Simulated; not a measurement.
# AlS2Li, PBE: a self-consistent calculation at fixed positions

Program: an electronic-structure code (development build), plane waves with its own PAW datasets. The cell is a known structure type with other elements put in, at an estimated volume. It was generated, and needn't be a real material.

## Input

Lengths are in Å, energies in eV and positions fractional. Keys for the starting density, mixing and convergence are left out.

```yaml
crystal:
  lattice:
    - [1.745319, 3.022977, 0.0]
    - [-1.745319, 3.022977, 0.0]
    - [0.0, 0.0, 6.080335]
  atoms:
    - { symbol: Al, position: [0.0, 0.0, 0.0] }
    - { symbol: S, position: [0.3333, 0.3334, 0.2247] }
    - { symbol: S, position: [0.6667, 0.6666, 0.7753] }
    - { symbol: Li, position: [0.0, 0.0, 0.5] }
kpoints:
  mp_grid: { grid: [6, 6, 3], shift: [0.0, 0.0, 0.0] }
magnetization:
  spin_polarized: false
scf:
  occupations: { method: fermi_dirac }
  lower_state_search: "off"
hamiltonian:
  pseudopotentials: { kind: paw }
  xc: pbe
basis:
  ecutwfc: 420
```

## Result

- Free energy: -2551.2325 eV per cell, -637.8081 eV per atom (its zero depends on the PAW datasets)
- Energy extrapolated to zero smearing: -2551.2325 eV per cell
- Valence electrons: 18
- k-points at the start of the run: 34
- Spin: not polarised

Electrons near each atom are the smooth valence density's integral over a sphere (radii in Å: Al 1.40, S 1.32, Li 1.40). The spheres may overlap, only waves up to 11 Å⁻¹ are summed, and the values aren't ionic charges.

| Atom | Electrons |
|---|---|
| Al 1 | 2.29 |
| S 2 | 5.48 |
| S 3 | 5.48 |
| Li 4 | 2.71 |

Long-wave Fourier components of the smooth valence density, as the integral over the cell of the density times exp(-iG·r), in electrons:

| h k l | d, Å | Re | Im |
|---|---|---|---|
| 0 0 1 | 6.080 | 1.01 | 0.00 |
| 0 0 2 | 3.040 | -2.88 | 0.00 |
| 0 1 0 | 3.023 | -0.41 | 0.00 |
| 1 0 0 | 3.023 | -0.40 | 0.00 |
| 1 1 0 | 3.023 | -0.40 | 0.00 |
| 0 1 1 | 2.707 | -5.60 | 0.00 |
| 0 1 -1 | 2.707 | 1.91 | 0.00 |
| 1 0 1 | 2.707 | -5.60 | 0.00 |
| 1 0 -1 | 2.707 | 1.91 | 0.00 |
| 1 1 1 | 2.707 | 1.91 | 0.00 |
| 1 1 -1 | 2.707 | -5.60 | 0.00 |
| 0 1 2 | 2.144 | 1.82 | 0.00 |
| 0 1 -2 | 2.144 | 3.10 | 0.00 |
| 1 0 2 | 2.144 | 1.82 | 0.00 |

This state isn't known to be the ground state.
